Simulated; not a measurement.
# ReCaBa2O6, PBE +U: a self-consistent calculation at fixed positions

Program: an electronic-structure code (development build), plane waves with its own PAW datasets. The cell is a known structure type with other elements put in, at an estimated volume. It was generated, and needn't be a real material.

## Input

Lengths are in Å, energies in eV and positions fractional. Keys for the starting density, mixing and convergence are left out.

```yaml
crystal:
  lattice:
    - [0.0, 4.22740451, 4.22740451]
    - [4.22740451, 0.0, 4.22740451]
    - [4.22740451, 4.22740451, 0.0]
  symmetry: { detect: false, time_reversal: true }
  atoms:
    - { symbol: Re, position: [0.0, 0.0, 0.0], spin: 1.0 }
    - { symbol: Ca, position: [0.5, 0.5, 0.5] }
    - { symbol: Ba, position: [0.25, 0.25, 0.25] }
    - { symbol: Ba, position: [0.75, 0.75, 0.75] }
    - { symbol: O, position: [0.769669012, 0.230330988, 0.230330988] }
    - { symbol: O, position: [0.230330988, 0.769669012, 0.769669012] }
    - { symbol: O, position: [0.230330988, 0.769669012, 0.230330988] }
    - { symbol: O, position: [0.769669012, 0.230330988, 0.769669012] }
    - { symbol: O, position: [0.230330988, 0.230330988, 0.769669012] }
    - { symbol: O, position: [0.769669012, 0.769669012, 0.230330988] }
kpoints:
  mp_grid: { grid: [4, 4, 4], shift: [0.0, 0.0, 0.0] }
magnetization:
  spin_polarized: true
scf:
  occupations: { method: fermi_dirac }
hamiltonian:
  pseudopotentials: { kind: paw }
  xc: pbe
  hubbard:
    projectors: all-electron-ortho-atomic
    sites: [{ species: Re, l: d, u_eff: 2.43 }]
basis:
  ecutwfc: 420
```

## Result

- Free energy: -27996.2803 eV per cell, -2799.6280 eV per atom (its zero depends on the PAW datasets)
- Energy extrapolated to zero smearing: -27996.2433 eV per cell
- Valence electrons: 81
- k-points at the start of the run: 36
- Spin: collinear
- Total spin moment of the cell: about 1.0 μB

Electrons near each atom are the smooth valence density's integral over a sphere (radii in Å: Re 1.40, Ca 1.40, Ba 1.40, O 0.95). The spheres may overlap, only waves up to 11 Å⁻¹ are summed, and the values aren't ionic charges. The spin moments are the program's own, from other spheres that don't overlap.

| Atom | Electrons | Spin moment, μB |
|---|---|---|
| Re 1 | 14.42 | 0.49 |
| Ca 2 | 8.79 | 0.01 |
| Ba 3 | 7.34 | 0.01 |
| Ba 4 | 7.34 | 0.01 |
| O 5 | 5.70 | 0.00 |
| O 6 | 5.70 | 0.00 |
| O 7 | 5.70 | 0.00 |
| O 8 | 5.70 | 0.00 |
| O 9 | 5.70 | 0.00 |
| O 10 | 5.70 | 0.00 |

Eigenvalues of the Hubbard occupation matrices (spin up; spin down):

- Re 1 5d: 0.44 0.44 0.53 0.53 0.84; 0.35 0.38 0.38 0.42 0.42

Long-wave Fourier components of the smooth valence density, as the integral over the cell of the density times exp(-iG·r), in electrons:

| h k l | d, Å | Re | Im |
|---|---|---|---|
| 0 1 0 | 4.881 | 7.73 | 0.00 |
| 1 0 0 | 4.881 | 7.73 | 0.00 |
| 1 1 1 | 4.881 | 7.72 | 0.00 |
| 0 0 1 | 4.881 | 7.73 | 0.00 |
| 0 1 1 | 4.227 | 17.5 | 0.00 |
| 1 0 1 | 4.227 | 17.5 | 0.00 |
| 1 1 0 | 4.227 | 17.5 | 0.00 |
| 0 1 -1 | 2.989 | 11.9 | 0.00 |
| 1 0 -1 | 2.989 | 11.9 | 0.00 |
| 1 1 2 | 2.989 | 11.8 | 0.00 |
| 1 2 1 | 2.989 | 11.8 | 0.00 |
| 1 -1 0 | 2.989 | 11.9 | 0.00 |
| 2 1 1 | 2.989 | 11.8 | 0.00 |
| 0 1 2 | 2.549 | 0.78 | 0.00 |

This state isn't known to be the ground state.
